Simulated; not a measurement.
# O4Cl2Be2Bi2, r2SCAN: a self-consistent calculation at fixed positions

Program: an electronic-structure code (development build), plane waves with its own PAW datasets. The cell is a known structure type with other elements put in, at an estimated volume. It was generated, and needn't be a real material.

## Input

Lengths are in Å, energies in eV and positions fractional. Keys for the starting density, mixing and convergence are left out.

```yaml
crystal:
  lattice:
    - [7.172248, 0.0, 0.0]
    - [0.0, 3.912986, 0.0]
    - [-1.144735, 0.0, 5.611988]
  atoms:
    - { symbol: O, position: [0.864, 0.25, 0.513] }
    - { symbol: O, position: [0.136, 0.75, 0.487] }
    - { symbol: O, position: [0.4, 0.25, 0.555] }
    - { symbol: O, position: [0.6, 0.75, 0.445] }
    - { symbol: Cl, position: [0.8182, 0.75, 0.036] }
    - { symbol: Cl, position: [0.1818, 0.25, 0.964] }
    - { symbol: Be, position: [0.9092, 0.75, 0.6637] }
    - { symbol: Be, position: [0.0908, 0.25, 0.3363] }
    - { symbol: Bi, position: [0.5954, 0.25, 0.3101] }
    - { symbol: Bi, position: [0.4046, 0.75, 0.6899] }
kpoints:
  mp_grid: { grid: [3, 5, 3], shift: [0.0, 0.5, 0.5] }
magnetization:
  spin_polarized: false
scf:
  occupations: { method: gaussian, width: 0.2629 }
  lower_state_search: "off"
hamiltonian:
  pseudopotentials: { kind: paw }
  xc: r2scan
basis:
  ecutwfc: 500
```

## Result

- Free energy: -29451.8314 eV per cell, -2945.1831 eV per atom (its zero depends on the PAW datasets)
- Energy extrapolated to zero smearing: -29451.8314 eV per cell
- Valence electrons: 72
- k-points at the start of the run: 15
- Spin: not polarised

Electrons near each atom are the smooth valence density's integral over a sphere (radii in Å: O 0.95, Cl 1.28, Be 1.31, Bi 1.40). The spheres may overlap, only waves up to 11 Å⁻¹ are summed, and the values aren't ionic charges.

| Atom | Electrons |
|---|---|
| O 1 | 5.69 |
| O 2 | 5.69 |
| O 3 | 5.84 |
| O 4 | 5.84 |
| Cl 5 | 6.24 |
| Cl 6 | 6.24 |
| Be 7 | 1.24 |
| Be 8 | 1.24 |
| Bi 9 | 13.06 |
| Bi 10 | 13.06 |

Long-wave Fourier components of the smooth valence density, as its integral over the cell times exp(-iG·r), in electrons:

| h k l | d, Å | Re | Im |
|---|---|---|---|
| 1 0 0 | 7.027 | -15.5 | 0.00 |
| 0 0 1 | 5.612 | -20.4 | 0.00 |
| 1 0 -1 | 4.887 | -3.15 | 0.00 |
| 1 0 1 | 4.012 | 23.5 | 0.00 |
| 2 0 0 | 3.514 | 3.23 | 0.00 |
| 1 1 0 | 3.419 | 3.54 | 0.00 |
| 1 -1 0 | 3.419 | -3.54 | 0.00 |
| 2 0 -1 | 3.288 | 9.12 | 0.00 |
| 0 1 1 | 3.210 | -10.7 | 0.00 |
| 0 1 -1 | 3.210 | 10.7 | 0.00 |
| 1 1 -1 | 3.055 | -21.9 | 0.00 |
| 1 -1 -1 | 3.055 | 21.9 | 0.00 |
| 1 0 -2 | 2.806 | 16.4 | 0.00 |
| 0 0 2 | 2.806 | 10.1 | 0.00 |

This state isn't known to be the ground state.
